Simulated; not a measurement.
# GaAs, r2SCAN: a self-consistent calculation at fixed positions

Program: an electronic-structure code (development build), plane waves with its own PAW datasets. The cell is a slab in vacuum. It was generated, and needn't be a real material.

## Input

Lengths are in Å, energies in eV and positions fractional. Keys for the starting density, mixing and convergence are left out.

```yaml
crystal:
  lattice:
    - [4.025567, 0.0, 0.0]
    - [2.049845, 3.440763, 0.0]
    - [0.0, 0.0, 17.91790695]
  atoms:
    - { symbol: Ga, position: [0.110443, 0.15755, 0.47438577] }
    - { symbol: As, position: [0.45192, 0.466313, 0.52561424] }
kpoints:
  mp_grid: { grid: [5, 5, 1], shift: [0.5, 0.0, 0.0] }
magnetization:
  spin_polarized: false
scf:
  occupations: { method: fermi_dirac, width: 0.053 }
  lower_state_search: "off"
hamiltonian:
  pseudopotentials: { kind: paw }
  xc: r2scan
efield:
  axis: 3
  dipole_correction: true
  amplitude: 0.045
basis:
  ecutwfc: 500
```

## Result

- Free energy: -8654.4899 eV per cell, -4327.2449 eV per atom (its zero depends on the PAW datasets)
- Energy extrapolated to zero smearing: -8654.4899 eV per cell
- Valence electrons: 28
- k-points at the start of the run: 13
- Spin: not polarised

Electrons near each atom are the smooth valence density's integral over a sphere (radii in Å: Ga 1.40, As 1.40). The spheres may overlap, only waves up to 11 Å⁻¹ are summed, and the values aren't ionic charges.

| Atom | Electrons |
|---|---|
| Ga 1 | 11.91 |
| As 2 | 14.02 |

Long-wave Fourier components of the smooth valence density, as its integral over the cell times exp(-iG·r), in electrons:

| h k l | d, Å | Re | Im |
|---|---|---|---|
| 0 0 1 | 17.918 | -27.3 | 0.34 |
| 0 0 2 | 8.959 | 25.2 | -0.63 |
| 0 0 3 | 5.973 | -22.2 | 0.81 |
| 0 0 4 | 4.479 | 18.5 | -0.88 |
| 0 0 5 | 3.584 | -14.7 | 0.83 |
| 1 1 0 | 3.491 | 8.54 | -4.19 |
| 1 0 0 | 3.458 | -3.08 | -9.43 |
| 0 1 0 | 3.441 | -5.41 | -10.3 |
| 1 1 1 | 3.427 | -10.7 | 5.79 |
| 1 1 -1 | 3.427 | -5.98 | 2.45 |
| 1 0 1 | 3.396 | 2.53 | 6.44 |
| 1 0 -1 | 3.396 | 3.44 | 12.0 |
| 0 1 1 | 3.379 | 4.37 | 7.62 |
| 0 1 -1 | 3.379 | 6.18 | 12.6 |

This state isn't known to be the ground state.
